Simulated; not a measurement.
# Al10Ba6, BLYP: a self-consistent calculation at fixed positions

Program: an electronic-structure code (development build), plane waves with its own PAW datasets. The cell is a slab in vacuum. It was generated, and needn't be a real material.

## Input

Lengths are in Å, energies in eV and positions fractional. Keys for the starting density, mixing and convergence are left out.

```yaml
crystal:
  lattice:
    - [9.988668, 0.0, 0.0]
    - [0.180948, 6.102459, 0.0]
    - [0.0, 0.0, 14.226282]
  atoms:
    - { symbol: Al, position: [0.704969, 0.757881, 0.383016] }
    - { symbol: Al, position: [0.23288, 0.600339, 0.37532] }
    - { symbol: Al, position: [0.252677, 0.137744, 0.211086] }
    - { symbol: Al, position: [0.716472, 0.0564, 0.137806] }
    - { symbol: Al, position: [0.432938, 0.360248, 0.302435] }
    - { symbol: Al, position: [0.93039, 0.830338, 0.039789] }
    - { symbol: Al, position: [0.521151, 0.801757, 0.054815] }
    - { symbol: Al, position: [0.012156, 0.369522, 0.297858] }
    - { symbol: Al, position: [0.721012, 0.641476, 0.148824] }
    - { symbol: Al, position: [0.213836, 0.559596, 0.20869] }
    - { symbol: Ba, position: [0.995643, 0.825368, 0.242947] }
    - { symbol: Ba, position: [0.495081, 0.315477, 0.07957] }
    - { symbol: Ba, position: [0.003463, 0.338759, 0.098442] }
    - { symbol: Ba, position: [0.484628, 0.863963, 0.257852] }
    - { symbol: Ba, position: [0.741095, 0.322665, 0.324635] }
    - { symbol: Ba, position: [0.263141, 0.842601, 0.022941] }
kpoints:
  mp_grid: { grid: [2, 3, 1], shift: [0.0, 0.5, 0.0] }
magnetization:
  spin_polarized: false
scf:
  occupations: { method: methfessel_paxton, width: 0.0291 }
  lower_state_search: "off"
hamiltonian:
  pseudopotentials: { kind: paw }
  xc: blyp
basis:
  ecutwfc: 420
```

## Result

- Free energy: -41204.7279 eV per cell, -2575.2955 eV per atom (its zero depends on the PAW datasets)
- Energy extrapolated to zero smearing: -41204.7273 eV per cell
- Valence electrons: 90
- k-points at the start of the run: 4
- Spin: not polarised

Electrons near each atom are the smooth valence density's integral over a sphere (radii in Å: Al 1.40, Ba 1.40). The spheres may overlap, only waves up to 11 Å⁻¹ are summed, and the values aren't ionic charges.

| Atom | Electrons |
|---|---|
| Al 1 | 1.89 |
| Al 2 | 1.97 |
| Al 3 | 2.16 |
| Al 4 | 2.19 |
| Al 5 | 2.11 |
| Al 6 | 1.96 |
| Al 7 | 2.30 |
| Al 8 | 2.21 |
| Al 9 | 2.17 |
| Al 10 | 2.43 |
| Ba 11 | 7.61 |
| Ba 12 | 7.55 |
| Ba 13 | 7.55 |
| Ba 14 | 7.62 |
| Ba 15 | 7.59 |
| Ba 16 | 7.53 |

Long-wave Fourier components of the smooth valence density, as its integral over the cell times exp(-iG·r), in electrons:

| h k l | d, Å | Re | Im |
|---|---|---|---|
| 0 0 1 | 14.226 | 25.4 | -59.5 |
| 1 0 0 | 9.984 | -2.14 | -0.92 |
| 1 0 1 | 8.172 | 3.01 | -8.50 |
| 1 0 -1 | 8.172 | -4.04 | -8.98 |
| 0 0 2 | 7.113 | -11.1 | -12.5 |
| 0 1 0 | 6.103 | -0.45 | 2.94 |
| 1 0 2 | 5.793 | -7.49 | -8.06 |
| 1 0 -2 | 5.793 | 2.85 | -4.85 |
| 0 1 1 | 5.608 | 3.89 | 1.84 |
| 0 1 -1 | 5.608 | 2.85 | -0.48 |
| 1 1 0 | 5.277 | 4.78 | -2.73 |
| 1 -1 0 | 5.140 | -10.9 | -3.78 |
| 2 0 0 | 4.992 | 9.47 | 0.60 |
| 1 1 1 | 4.948 | 0.86 | -2.61 |

This state isn't known to be the ground state.
